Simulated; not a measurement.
# Mn2Mg2F6, r2SCAN: a self-consistent calculation at fixed positions

Program: an electronic-structure code (development build), plane waves with its own PAW datasets. The cell is a known structure type with other elements put in, at an estimated volume. It was generated, and needn't be a real material.

## Input

Lengths are in Å, energies in eV and positions fractional. Keys for the starting density, mixing and convergence are left out.

```yaml
crystal:
  lattice:
    - [7.56856196, 0.0, 0.0]
    - [0.0, 3.78428098, 0.0]
    - [0.0, 0.0, 3.78428098]
  atoms:
    - { symbol: Mn, position: [0.0, 0.0, 0.0] }
    - { symbol: Mn, position: [0.5, 0.0, 0.0] }
    - { symbol: Mg, position: [0.25, 0.5, 0.5] }
    - { symbol: Mg, position: [0.75, 0.5, 0.5] }
    - { symbol: F, position: [0.25, 0.0, 0.0] }
    - { symbol: F, position: [0.75, 0.0, 0.0] }
    - { symbol: F, position: [0.0, 0.5, 0.0] }
    - { symbol: F, position: [0.5, 0.5, 0.0] }
    - { symbol: F, position: [0.0, 0.0, 0.5] }
    - { symbol: F, position: [0.5, 0.0, 0.5] }
kpoints:
  mp_grid: { grid: [3, 5, 5], shift: [0.0, 0.5, 0.5] }
magnetization:
  spin_polarized: true
scf:
  occupations: { method: fermi_dirac, width: 0.0859 }
hamiltonian:
  pseudopotentials: { kind: paw }
  xc: r2scan
basis:
  ecutwfc: 500
```

## Result

- Free energy: -16520.9177 eV per cell, -1652.0918 eV per atom (its zero depends on the PAW datasets)
- Energy extrapolated to zero smearing: -16520.8922 eV per cell
- Valence electrons: 92
- k-points at the start of the run: 38 (the crystal's symmetry wasn't imposed)
- Spin: collinear
- Total spin moment of the cell: about 0.0 μB

Electrons near each atom are the smooth valence density's integral over a sphere (radii in Å: Mn 1.40, Mg 1.40, F 0.96). The spheres may overlap, only waves up to 11 Å⁻¹ are summed, and the values aren't ionic charges. The spin moments are the program's own, from other spheres that don't overlap.

| Atom | Electrons | Spin moment, μB |
|---|---|---|
| Mn 1 | 15.76 | -3.92 |
| Mn 2 | 15.76 | 3.92 |
| Mg 3 | 8.69 | 0.00 |
| Mg 4 | 8.69 | 0.00 |
| F 5 | 6.85 | 0.00 |
| F 6 | 6.85 | 0.00 |
| F 7 | 6.85 | -0.10 |
| F 8 | 6.85 | 0.10 |
| F 9 | 6.85 | -0.10 |
| F 10 | 6.85 | 0.10 |

Long-wave Fourier components of the smooth valence density, as its integral over the cell times exp(-iG·r), in electrons:

| h k l | d, Å | Re | Im |
|---|---|---|---|
| 0 0 1 | 3.784 | 19.9 | 0.00 |
| 0 1 0 | 3.784 | 19.9 | 0.00 |
| 2 0 0 | 3.784 | 19.9 | 0.00 |
| 0 1 1 | 2.676 | 22.5 | 0.00 |
| 0 1 -1 | 2.676 | 22.5 | 0.00 |
| 2 0 1 | 2.676 | 22.5 | 0.00 |
| 2 0 -1 | 2.676 | 22.5 | 0.00 |
| 2 1 0 | 2.676 | 22.5 | 0.00 |
| 2 -1 0 | 2.676 | 22.5 | 0.00 |
| 2 1 1 | 2.185 | -21.8 | 0.00 |
| 2 1 -1 | 2.185 | -21.8 | 0.00 |
| 2 -1 1 | 2.185 | -21.8 | 0.00 |
| 2 -1 -1 | 2.185 | -21.8 | 0.00 |
| 0 0 2 | 1.892 | 48.4 | 0.00 |

This state isn't known to be the ground state.
